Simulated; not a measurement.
# Zn5Eu, a composed functional: a self-consistent calculation at fixed positions

Program: an electronic-structure code (development build), plane waves with its own PAW datasets. The cell is strained, with displaced atoms. It was generated, and needn't be a real material.

## Input

Lengths are in Å, energies in eV and positions fractional. Keys for the starting density, mixing and convergence are left out.

```yaml
crystal:
  lattice:
    - [2.71549, 4.754852, -0.037302]
    - [-2.705694, 4.749196, -0.015121]
    - [-0.017608, -0.024026, 4.265959]
  atoms:
    - { symbol: Zn, position: [0.315609, 0.325682, 0.972269] }
    - { symbol: Zn, position: [0.661959, 0.728257, 0.991027] }
    - { symbol: Eu, position: [0.971112, 0.019945, 0.957457], spin: 7.0 }
    - { symbol: Zn, position: [0.514906, 0.512204, 0.503757] }
    - { symbol: Zn, position: [0.5032, 0.012675, 0.523098] }
    - { symbol: Zn, position: [0.032967, 0.51301, 0.482857] }
kpoints:
  mp_grid: { grid: [2, 2, 3], shift: [0, 0, 0] }
magnetization:
  spin_polarized: true
scf:
  occupations: { method: fermi_dirac }
hamiltonian:
  pseudopotentials: { kind: paw }
  xc: { exchange: pbe, correlation: pbe, exx: { coeff: 0.171 } }
basis:
  ecutwfc: 420
```

## Result

The hybrid ran on the mesh above. Its free energy and density were then corrected to a 4×4×4 mesh, by adding the change that a PBE run showed between the two meshes.

- Free energy: -25362.9821 eV per cell, -4227.1637 eV per atom (its zero depends on the PAW datasets)
- Valence electrons: 77
- k-points at the start of the run: 8
- Spin: collinear
- Total spin moment of the cell: about 7.0 μB

Electrons near each atom are the smooth valence density's integral over a sphere (radii in Å: Zn 1.40, Eu 1.40). The spheres may overlap, only waves up to 11 Å⁻¹ are summed, and the values aren't ionic charges. The spin moments are the program's own, from other spheres that don't overlap.

| Atom | Electrons | Spin moment, μB |
|---|---|---|
| Zn 1 | 11.40 | 0.01 |
| Zn 2 | 11.34 | 0.01 |
| Eu 3 | 14.86 | 6.79 |
| Zn 4 | 11.22 | 0.00 |
| Zn 5 | 11.47 | 0.00 |
| Zn 6 | 11.36 | 0.00 |

Long-wave Fourier components of the smooth valence density, as its integral over the cell times exp(-iG·r), in electrons:

| h k l | d, Å | Re | Im |
|---|---|---|---|
| 1 1 0 | 4.752 | -11.1 | 4.38 |
| 1 0 0 | 4.713 | -6.94 | 0.77 |
| 0 1 0 | 4.705 | -3.24 | 0.21 |
| 0 0 1 | 4.266 | 2.05 | 6.18 |
| 1 1 -1 | 3.192 | 6.88 | -1.37 |
| 1 0 -1 | 3.183 | 10.3 | 2.73 |
| 0 1 1 | 3.163 | 14.7 | 2.98 |
| 0 1 -1 | 3.158 | 12.0 | -4.81 |
| 1 1 1 | 3.157 | 5.12 | 1.01 |
| 1 0 1 | 3.143 | 10.6 | 1.49 |
| 2 1 0 | 2.737 | 17.1 | 6.62 |
| 1 2 0 | 2.733 | 14.3 | -3.88 |
| 1 -1 0 | 2.711 | 15.7 | 6.81 |
| 2 2 0 | 2.376 | 27.6 | -6.99 |

This state isn't known to be the ground state.
